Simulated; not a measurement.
# FeHF, a composed functional: a self-consistent calculation at fixed positions

Program: an electronic-structure code (development build), plane waves with its own PAW datasets. The system is an isolated atom, molecule or cluster in a periodic box.

## Input

Lengths are in Å, energies in eV and positions fractional. Keys for the starting density, mixing and convergence are left out.

```yaml
crystal:
  lattice:
    - [11.662516, 0.0, 0.0]
    - [0.0, 12.179328, 0.0]
    - [0.0, 0.0, 11.207117]
  atoms:
    - { symbol: Fe, position: [0.554128199, 0.432045593, 0.511650247], spin: 4 }
    - { symbol: H, position: [0.433105057, 0.41472686, 0.549295814] }
    - { symbol: F, position: [0.566894943, 0.58527314, 0.450704186] }
kpoints:
  mp_grid: { grid: [1, 1, 1], shift: [0.0, 0.0, 0.0] }
magnetization:
  spin_polarized: true
scf:
  occupations: { method: cold, width: 0.0109 }
hamiltonian:
  pseudopotentials: { kind: paw }
  xc:
    exchange: { pbe: { weight: 1.0, kappa: 1.144, mu: 0.1253 } }
    correlation: { pbe: { weight: 1.0, beta: 0.037 } }
basis:
  ecutwfc: 420
```

## Result

- Free energy: -5266.7373 eV per cell, -1755.5791 eV per atom (its zero depends on the PAW datasets)
- Energy extrapolated to zero smearing: -5266.7373 eV per cell
- Valence electrons: 24
- k-points at the start of the run: 1
- Spin: collinear
- Total spin moment of the cell: about 4.0 μB

Electrons near each atom are the smooth valence density's integral over a sphere (radii in Å: Fe 1.40, H 0.66, F 0.96). The spheres may overlap, only waves up to 11 Å⁻¹ are summed, and the values aren't ionic charges. The spin moments are the program's own, from other spheres that don't overlap.

| Atom | Electrons | Spin moment, μB |
|---|---|---|
| Fe 1 | 15.15 | 2.47 |
| H 2 | 0.68 | -0.03 |
| F 3 | 6.59 | 0.18 |

Long-wave Fourier components of the smooth valence density, as its integral over the cell times exp(-iG·r), in electrons:

| h k l | d, Å | Re | Im |
|---|---|---|---|
| 0 1 0 | 12.179 | -20.9 | -3.11 |
| 1 0 0 | 11.662 | -21.9 | 7.44 |
| 0 0 1 | 11.207 | -22.9 | -0.74 |
| 1 1 0 | 8.423 | 19.4 | -3.56 |
| 1 -1 0 | 8.423 | 18.8 | -9.49 |
| 0 1 1 | 8.247 | 21.8 | 3.73 |
| 0 1 -1 | 8.247 | 18.3 | 2.55 |
| 1 0 1 | 8.081 | 21.6 | -6.52 |
| 1 0 -1 | 8.081 | 20.3 | -7.77 |
| 1 1 1 | 6.734 | -20.7 | 3.30 |
| 1 1 -1 | 6.734 | -16.5 | 3.25 |
| 1 -1 1 | 6.734 | -16.9 | 8.24 |
| 1 -1 -1 | 6.734 | -19.0 | 10.3 |
| 0 2 0 | 6.090 | 13.0 | 5.51 |

This state isn't known to be the ground state.
